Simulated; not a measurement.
# Mn2CrGeS4, PBE with spin-orbit coupling: a self-consistent calculation at fixed positions

Program: an electronic-structure code (development build), plane waves with its own PAW datasets. The cell is a known structure type with other elements put in, at an estimated volume. It was generated, and needn't be a real material.

## Input

Lengths are in Å, energies in eV and positions fractional. Keys for the starting density, mixing and convergence are left out.

```yaml
crystal:
  lattice:
    - [0.0, 5.29769734, 0.0]
    - [5.29769734, 0.0, 0.0]
    - [2.64884818, 2.64884818, -5.22805578]
  atoms:
    - { symbol: Mn, position: [0.75, 0.25, 0.5], spin: 4.5, spin_axis: [0.0, 1.0, 0.0] }
    - { symbol: Mn, position: [0.25, 0.75, 0.5], spin: 4.5, spin_axis: [0.0, 1.0, 0.0] }
    - { symbol: Cr, position: [0.0, 0.0, 0.0], spin: 3, spin_axis: [0.0, 1.0, 0.0] }
    - { symbol: Ge, position: [0.5, 0.5, 0.0] }
    - { symbol: S, position: [0.1345, 0.1345, 0.249] }
    - { symbol: S, position: [0.8655, 0.3835, 0.751] }
    - { symbol: S, position: [0.6165, 0.6165, 0.249] }
    - { symbol: S, position: [0.3835, 0.8655, 0.751] }
kpoints:
  mp_grid: { grid: [4, 4, 4], shift: [0.0, 0.0, 0.5] }
magnetization:
  noncollinear: true
  spin_orbit: true
scf:
  occupations: { method: fermi_dirac }
hamiltonian:
  pseudopotentials: { kind: paw_fr }
  xc: pbe
basis:
  ecutwfc: 420
```

## Result

- Free energy: -19081.5905 eV per cell, -2385.1988 eV per atom (its zero depends on the PAW datasets)
- Energy extrapolated to zero smearing: -19081.5426 eV per cell
- Valence electrons: 82
- k-points at the start of the run: 26
- Spin: spinor wavefunctions
- Total spin moment of the cell: about (0.0, -2.8, 0.0) μB

Electrons near each atom are the smooth valence density's integral over a sphere (radii in Å: Mn 1.40, Cr 1.40, Ge 1.40, S 1.32). The spheres may overlap, only waves up to 11 Å⁻¹ are summed, and the values aren't ionic charges. The spin moments are the program's own, under a smooth weight round each atom that overlaps its neighbours', so an atom can show some of a neighbour's spin and they needn't add up to the total.

| Atom | Electrons | Spin moment (x, y, z), μB |
|---|---|---|
| Mn 1 | 14.64 | -1.68, -2.88, 0.00 |
| Mn 2 | 14.64 | 1.68, -2.88, 0.00 |
| Cr 3 | 13.40 | 0.00, 3.07, 0.00 |
| Ge 4 | 13.43 | 0.00, 0.03, 0.00 |
| S 5 | 5.64 | 0.00, -0.05, 0.00 |
| S 6 | 5.64 | 0.00, -0.05, 0.00 |
| S 7 | 5.64 | 0.00, -0.05, 0.00 |
| S 8 | 5.64 | 0.00, -0.05, 0.00 |

Long-wave Fourier components of the smooth valence density, as its integral over the cell times exp(-iG·r), in electrons:

| h k l | d, Å | Re | Im |
|---|---|---|---|
| 0 0 1 | 5.228 | -1.94 | 0.00 |
| 0 1 0 | 4.726 | -0.68 | 0.00 |
| 0 1 1 | 4.726 | -0.68 | 0.00 |
| 1 0 0 | 4.726 | -0.68 | 0.00 |
| 1 0 1 | 4.726 | -0.68 | 0.00 |
| 1 1 1 | 3.746 | -1.93 | 0.00 |
| 1 -1 0 | 3.746 | -1.93 | 0.00 |
| 1 1 0 | 3.045 | 40.1 | -10.8 |
| 1 1 2 | 3.045 | 40.1 | 10.8 |
| 1 -1 1 | 3.045 | 40.1 | -10.8 |
| 1 -1 -1 | 3.045 | 40.1 | 10.8 |
| 0 1 2 | 2.912 | 0.25 | 0.00 |
| 0 1 -1 | 2.912 | 0.25 | 0.00 |
| 1 0 2 | 2.912 | 0.25 | 0.00 |

This state isn't known to be the ground state.
